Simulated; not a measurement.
# Sr2H2I2, r2SCAN with spin-orbit coupling: a self-consistent calculation at fixed positions

Program: an electronic-structure code (development build), plane waves with its own PAW datasets. The cell is strained, with displaced atoms. It was generated, and needn't be a real material.

## Input

Lengths are in Å, energies in eV and positions fractional. Keys for the starting density, mixing and convergence are left out.

```yaml
crystal:
  lattice:
    - [4.418235, 0.069133, -0.243322]
    - [0.069133, 4.241344, -0.051791]
    - [-0.470389, -0.100122, 8.952724]
  atoms:
    - { symbol: Sr, position: [0.996642, 0.536386, 0.166643] }
    - { symbol: Sr, position: [0.529433, 0.023652, 0.768826] }
    - { symbol: H, position: [0.072194, 0.988634, 0.987921] }
    - { symbol: H, position: [0.515881, 0.514668, 0.994933] }
    - { symbol: I, position: [0.941659, 0.436606, 0.712351] }
    - { symbol: I, position: [0.41701, 0.988561, 0.301671] }
kpoints:
  mp_grid: { grid: [4, 4, 2], shift: [0.0, 0.0, 0.5] }
magnetization:
  noncollinear: true
  spin_orbit: true
scf:
  occupations: { method: fermi_dirac }
hamiltonian:
  pseudopotentials: { kind: paw_fr }
  xc: r2scan
basis:
  ecutwfc: 500
```

## Result

- Free energy: -22170.7339 eV per cell, -3695.1223 eV per atom (its zero depends on the PAW datasets)
- Energy extrapolated to zero smearing: -22170.7339 eV per cell
- Valence electrons: 56
- k-points at the start of the run: 16
- Spin: spinor wavefunctions, with every site's spin moment under 0.01 μB

Electrons near each atom are the smooth valence density's integral over a sphere (radii in Å: Sr 1.40, H 0.66, I 1.40). The spheres may overlap, only waves up to 11 Å⁻¹ are summed, and the values aren't ionic charges.

| Atom | Electrons |
|---|---|
| Sr 1 | 8.04 |
| Sr 2 | 8.10 |
| H 3 | 0.61 |
| H 4 | 0.61 |
| I 5 | 15.31 |
| I 6 | 15.23 |

Long-wave Fourier components of the smooth valence density, as its integral over the cell times exp(-iG·r), in electrons:

| h k l | d, Å | Re | Im |
|---|---|---|---|
| 0 0 1 | 8.912 | -1.18 | 1.60 |
| 0 0 2 | 4.456 | -29.8 | -1.95 |
| 1 0 0 | 4.398 | 0.88 | -0.81 |
| 0 1 0 | 4.239 | 1.09 | -3.43 |
| 1 0 -1 | 4.122 | 14.5 | -9.73 |
| 0 1 -1 | 3.859 | -10.9 | 13.3 |
| 0 1 1 | 3.797 | 4.04 | -10.0 |
| 1 0 1 | 3.787 | -8.11 | 11.0 |
| 1 0 -2 | 3.312 | -4.38 | 15.7 |
| 0 1 -2 | 3.104 | -0.78 | -12.7 |
| 1 1 0 | 3.099 | -23.7 | -11.0 |
| 0 1 2 | 3.040 | -3.19 | 18.9 |
| 1 1 -1 | 3.013 | 2.35 | 3.13 |
| 1 -1 0 | 3.007 | -26.9 | -5.50 |

This state isn't known to be the ground state.
